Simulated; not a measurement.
# Rb2Hf2F12, r2SCAN: a self-consistent calculation at fixed positions

Program: an electronic-structure code (development build), plane waves with its own PAW datasets. The cell is a known structure type with other elements put in, at an estimated volume. It was generated, and needn't be a real material.

## Input

Lengths are in Å, energies in eV and positions fractional. Keys for the starting density, mixing and convergence are left out.

```yaml
crystal:
  lattice:
    - [3.975482, 5.939786, 0.0]
    - [3.975482, -5.939786, 0.0]
    - [0.0, 0.0, -5.78992]
  atoms:
    - { symbol: Rb, position: [0.25, 0.75, 0.5468] }
    - { symbol: Rb, position: [0.75, 0.25, 0.4532] }
    - { symbol: Hf, position: [0.5, 0.0, 0.0] }
    - { symbol: Hf, position: [0.0, 0.5, 0.0] }
    - { symbol: F, position: [0.4294, 0.5706, 0.8541] }
    - { symbol: F, position: [0.0706, 0.9294, 0.8541] }
    - { symbol: F, position: [0.5706, 0.4294, 0.1459] }
    - { symbol: F, position: [0.9294, 0.0706, 0.1459] }
    - { symbol: F, position: [0.6855, 0.9263, 0.7524] }
    - { symbol: F, position: [0.8145, 0.5737, 0.7524] }
    - { symbol: F, position: [0.9263, 0.6855, 0.2476] }
    - { symbol: F, position: [0.5737, 0.8145, 0.2476] }
    - { symbol: F, position: [0.3145, 0.0737, 0.2476] }
    - { symbol: F, position: [0.1855, 0.4263, 0.2476] }
    - { symbol: F, position: [0.0737, 0.3145, 0.7524] }
    - { symbol: F, position: [0.4263, 0.1855, 0.7524] }
kpoints:
  mp_grid: { grid: [3, 3, 3], shift: [0.0, 0.0, 0.5] }
magnetization:
  spin_polarized: false
scf:
  occupations: { method: fermi_dirac }
  lower_state_search: "off"
hamiltonian:
  pseudopotentials: { kind: paw }
  xc: r2scan
basis:
  ecutwfc: 500
```

## Result

- Free energy: -47739.7454 eV per cell, -2983.7341 eV per atom (its zero depends on the PAW datasets)
- Energy extrapolated to zero smearing: -47739.5052 eV per cell
- Valence electrons: 154
- k-points at the start of the run: 8
- Spin: not polarised

Electrons near each atom are the smooth valence density's integral over a sphere (radii in Å: Rb 1.40, Hf 1.40, F 0.96). The spheres may overlap, only waves up to 11 Å⁻¹ are summed, and the values aren't ionic charges.

| Atom | Electrons |
|---|---|
| Rb 1 | 7.49 |
| Rb 2 | 7.49 |
| Hf 3 | 23.53 |
| Hf 4 | 23.53 |
| F 5 | 6.46 |
| F 6 | 6.46 |
| F 7 | 6.46 |
| F 8 | 6.46 |
| F 9 | 6.65 |
| F 10 | 6.65 |
| F 11 | 6.65 |
| F 12 | 6.65 |
| F 13 | 6.65 |
| F 14 | 6.65 |
| F 15 | 6.65 |
| F 16 | 6.65 |

Long-wave Fourier components of the smooth valence density, as its integral over the cell times exp(-iG·r), in electrons:

| h k l | d, Å | Re | Im |
|---|---|---|---|
| 1 -1 0 | 5.940 | -38.7 | 0.00 |
| 0 0 1 | 5.790 | 48.2 | 0.00 |
| 0 1 1 | 4.355 | 0.03 | 0.00 |
| 0 1 -1 | 4.355 | -0.03 | 0.00 |
| 1 0 1 | 4.355 | -0.03 | 0.00 |
| 1 0 -1 | 4.355 | 0.03 | 0.00 |
| 1 -1 1 | 4.146 | -19.6 | 0.00 |
| 1 -1 -1 | 4.146 | -19.6 | 0.00 |
| 1 1 0 | 3.975 | -42.1 | 0.00 |
| 2 0 0 | 3.304 | 39.6 | 0.00 |
| 0 2 0 | 3.304 | 39.6 | 0.00 |
| 1 1 1 | 3.277 | -32.1 | 0.00 |
| 1 1 -1 | 3.277 | -32.1 | 0.00 |
| 2 -1 1 | 3.023 | 2.83 | 0.00 |

This state isn't known to be the ground state.
